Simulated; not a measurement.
# Tb4Pt4Ga4, PBE: a self-consistent calculation at fixed positions

Program: an electronic-structure code (development build), plane waves with its own PAW datasets. The cell is strained, with displaced atoms. It was generated, and needn't be a real material.

## Input

Lengths are in Å, energies in eV and positions fractional. Keys for the starting density, mixing and convergence are left out.

```yaml
crystal:
  lattice:
    - [6.766224, -0.04599, 0.006775]
    - [-0.029376, 4.429785, 0.059853]
    - [0.007497, 0.103691, 7.740417]
  atoms:
    - { symbol: Tb, position: [0.974834, 0.257956, 0.69249] }
    - { symbol: Tb, position: [0.517192, 0.738381, 0.179387] }
    - { symbol: Tb, position: [0.474883, 0.261247, 0.796133] }
    - { symbol: Tb, position: [0.011505, 0.736201, 0.315012] }
    - { symbol: Pt, position: [0.180798, 0.26208, 0.082859] }
    - { symbol: Pt, position: [0.280198, 0.751366, 0.594611] }
    - { symbol: Pt, position: [0.706975, 0.276795, 0.407463] }
    - { symbol: Pt, position: [0.776538, 0.736987, 0.91716] }
    - { symbol: Ga, position: [0.348361, 0.236805, 0.399703] }
    - { symbol: Ga, position: [0.162626, 0.740359, 0.914657] }
    - { symbol: Ga, position: [0.857712, 0.246085, 0.059354] }
    - { symbol: Ga, position: [0.676545, 0.777492, 0.590109] }
kpoints:
  mp_grid: { grid: [3, 4, 3], shift: [0.5, 0.5, 0.5] }
magnetization:
  spin_polarized: false
scf:
  occupations: { method: fermi_dirac }
  lower_state_search: "off"
hamiltonian:
  pseudopotentials: { kind: paw }
  xc: pbe
basis:
  ecutwfc: 420
```

## Result

- Free energy: -104990.1689 eV per cell, -8749.1807 eV per atom (its zero depends on the PAW datasets)
- Energy extrapolated to zero smearing: -104988.5596 eV per cell
- Valence electrons: 200
- k-points at the start of the run: 18
- Spin: not polarised

Electrons near each atom are the smooth valence density's integral over a sphere (radii in Å: Tb 1.40, Pt 1.40, Ga 1.40). The spheres may overlap, only waves up to 11 Å⁻¹ are summed, and the values aren't ionic charges.

| Atom | Electrons |
|---|---|
| Tb 1 | 16.98 |
| Tb 2 | 16.97 |
| Tb 3 | 16.96 |
| Tb 4 | 16.97 |
| Pt 5 | 17.29 |
| Pt 6 | 17.08 |
| Pt 7 | 17.12 |
| Pt 8 | 17.22 |
| Ga 9 | 12.24 |
| Ga 10 | 12.32 |
| Ga 11 | 12.65 |
| Ga 12 | 12.22 |

Long-wave Fourier components of the smooth valence density, as its integral over the cell times exp(-iG·r), in electrons:

| h k l | d, Å | Re | Im |
|---|---|---|---|
| 0 0 1 | 7.738 | 2.23 | 2.58 |
| 1 0 0 | 6.766 | 3.66 | 1.68 |
| 1 0 1 | 5.099 | 11.7 | -0.74 |
| 1 0 -1 | 5.088 | 11.9 | -0.08 |
| 0 1 0 | 4.428 | -6.28 | 0.01 |
| 0 1 1 | 3.889 | 0.41 | 2.01 |
| 0 0 2 | 3.869 | 3.44 | 0.19 |
| 0 1 -1 | 3.800 | -5.36 | -1.41 |
| 1 -1 0 | 3.728 | -0.83 | 1.26 |
| 1 1 0 | 3.683 | -1.86 | -2.70 |
| 1 -1 -1 | 3.387 | 16.7 | 11.5 |
| 2 0 0 | 3.383 | -7.20 | -1.46 |
| 1 0 2 | 3.362 | -4.23 | 2.70 |
| 1 1 1 | 3.356 | -13.6 | -4.99 |

This state isn't known to be the ground state.
